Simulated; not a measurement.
# Pt5Sr, PBEsol with spin-orbit coupling: a self-consistent calculation at fixed positions

Program: an electronic-structure code (development build), plane waves with its own PAW datasets. The cell is strained, with displaced atoms. It was generated, and needn't be a real material.

## Input

Lengths are in Å, energies in eV and positions fractional. Keys for the starting density, mixing and convergence are left out.

```yaml
crystal:
  lattice:
    - [5.263661, -0.009172, -0.031228]
    - [-2.639773, 4.573489, 0.02156]
    - [-0.025251, 0.005552, 4.31778]
  atoms:
    - { symbol: Pt, position: [0.472638, 0.962295, 0.490006] }
    - { symbol: Pt, position: [0.524793, 0.481839, 0.528064] }
    - { symbol: Pt, position: [0.990001, 0.513392, 0.474267] }
    - { symbol: Pt, position: [0.350446, 0.684268, 0.983439] }
    - { symbol: Pt, position: [0.742378, 0.3438, 0.022414] }
    - { symbol: Sr, position: [0.028193, 0.96985, 0.965663] }
kpoints:
  mp_grid: { grid: [4, 4, 4], shift: [0.5, 0.5, 0.0] }
magnetization:
  noncollinear: true
  spin_orbit: true
scf:
  occupations: { method: fermi_dirac }
hamiltonian:
  pseudopotentials: { kind: paw_fr }
  xc: pbesol
basis:
  ecutwfc: 420
```

## Result

- Free energy: -65582.1850 eV per cell, -10930.3642 eV per atom (its zero depends on the PAW datasets)
- Energy extrapolated to zero smearing: -65582.1078 eV per cell
- Valence electrons: 100
- k-points at the start of the run: 32
- Spin: spinor wavefunctions, with every site's spin moment under 0.01 μB

Electrons near each atom are the smooth valence density's integral over a sphere (radii in Å: Pt 1.40, Sr 1.40). The spheres may overlap, only waves up to 11 Å⁻¹ are summed, and the values aren't ionic charges.

| Atom | Electrons |
|---|---|
| Pt 1 | 17.35 |
| Pt 2 | 17.25 |
| Pt 3 | 17.63 |
| Pt 4 | 17.28 |
| Pt 5 | 17.40 |
| Sr 6 | 8.25 |

Long-wave Fourier components of the smooth valence density, as its integral over the cell times exp(-iG·r), in electrons:

| h k l | d, Å | Re | Im |
|---|---|---|---|
| 0 1 0 | 4.569 | -21.5 | 5.44 |
| 1 -1 0 | 4.568 | -26.9 | -3.59 |
| 1 0 0 | 4.554 | -16.3 | 2.18 |
| 0 0 1 | 4.317 | -7.13 | 0.25 |
| 1 -1 -1 | 3.156 | 2.63 | -0.88 |
| 1 0 -1 | 3.147 | 6.08 | 3.41 |
| 0 1 1 | 3.142 | 3.06 | 0.20 |
| 0 1 -1 | 3.134 | 7.16 | -1.01 |
| 1 -1 1 | 3.120 | 0.05 | 11.2 |
| 1 0 1 | 3.119 | 10.8 | -1.89 |
| 1 -2 0 | 2.640 | 12.8 | 4.46 |
| 1 1 0 | 2.632 | 12.4 | -10.9 |
| 2 -1 0 | 2.632 | 10.0 | -7.30 |
| 0 2 0 | 2.284 | 16.8 | 6.70 |

This state isn't known to be the ground state.
